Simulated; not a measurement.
# P2Zn2O8, PBE: a self-consistent calculation at fixed positions

Program: an electronic-structure code (development build), plane waves with its own PAW datasets. The cell is a known structure type with other elements put in, at an estimated volume. It was generated, and needn't be a real material.

## Input

Lengths are in Å, energies in eV and positions fractional. Keys for the starting density, mixing and convergence are left out.

```yaml
crystal:
  lattice:
    - [2.527899, 3.753192, 0.0]
    - [2.527899, -3.753192, 0.0]
    - [0.0, 0.0, -6.626423]
  atoms:
    - { symbol: P, position: [0.358, 0.642, 0.75] }
    - { symbol: P, position: [0.642, 0.358, 0.25] }
    - { symbol: Zn, position: [0.0, 0.0, 0.0] }
    - { symbol: Zn, position: [0.0, 0.0, 0.5] }
    - { symbol: O, position: [0.706, 0.766, 0.75] }
    - { symbol: O, position: [0.294, 0.234, 0.25] }
    - { symbol: O, position: [0.766, 0.706, 0.25] }
    - { symbol: O, position: [0.234, 0.294, 0.75] }
    - { symbol: O, position: [0.246, 0.754, 0.93] }
    - { symbol: O, position: [0.754, 0.246, 0.43] }
    - { symbol: O, position: [0.754, 0.246, 0.07] }
    - { symbol: O, position: [0.246, 0.754, 0.57] }
kpoints:
  mp_grid: { grid: [4, 4, 3], shift: [0.5, 0.5, 0.5] }
magnetization:
  spin_polarized: false
scf:
  occupations: { method: gaussian, width: 0.0146 }
  lower_state_search: "off"
hamiltonian:
  pseudopotentials: { kind: paw }
  xc: pbe
basis:
  ecutwfc: 420
```

## Result

- Free energy: -12686.4204 eV per cell, -1057.2017 eV per atom (its zero depends on the PAW datasets)
- Energy extrapolated to zero smearing: -12686.4197 eV per cell
- Valence electrons: 82
- k-points at the start of the run: 12
- Spin: not polarised

Electrons near each atom are the smooth valence density's integral over a sphere (radii in Å: P 1.39, Zn 1.40, O 0.95). The spheres may overlap, only waves up to 11 Å⁻¹ are summed, and the values aren't ionic charges.

| Atom | Electrons |
|---|---|
| P 1 | 11.59 |
| P 2 | 11.59 |
| Zn 3 | 11.72 |
| Zn 4 | 11.72 |
| O 5 | 5.97 |
| O 6 | 5.97 |
| O 7 | 5.97 |
| O 8 | 5.97 |
| O 9 | 5.96 |
| O 10 | 5.96 |
| O 11 | 5.96 |
| O 12 | 5.96 |

Long-wave Fourier components of the smooth valence density, as its integral over the cell times exp(-iG·r), in electrons:

| h k l | d, Å | Re | Im |
|---|---|---|---|
| 0 1 0 | 4.193 | 14.6 | 0.00 |
| 1 0 0 | 4.193 | 14.6 | 0.00 |
| 1 -1 0 | 3.753 | 15.9 | 0.00 |
| 0 1 1 | 3.543 | -11.9 | 0.00 |
| 0 1 -1 | 3.543 | 11.9 | 0.00 |
| 1 0 1 | 3.543 | 11.9 | 0.00 |
| 1 0 -1 | 3.543 | -11.9 | 0.00 |
| 0 0 2 | 3.313 | 6.72 | 0.00 |
| 1 -1 1 | 3.266 | -10.1 | 0.00 |
| 1 -1 -1 | 3.266 | 10.1 | 0.00 |
| 0 1 2 | 2.600 | 18.5 | 0.00 |
| 0 1 -2 | 2.600 | 18.5 | 0.00 |
| 1 0 2 | 2.600 | 18.5 | 0.00 |
| 1 0 -2 | 2.600 | 18.5 | 0.00 |

This state isn't known to be the ground state.
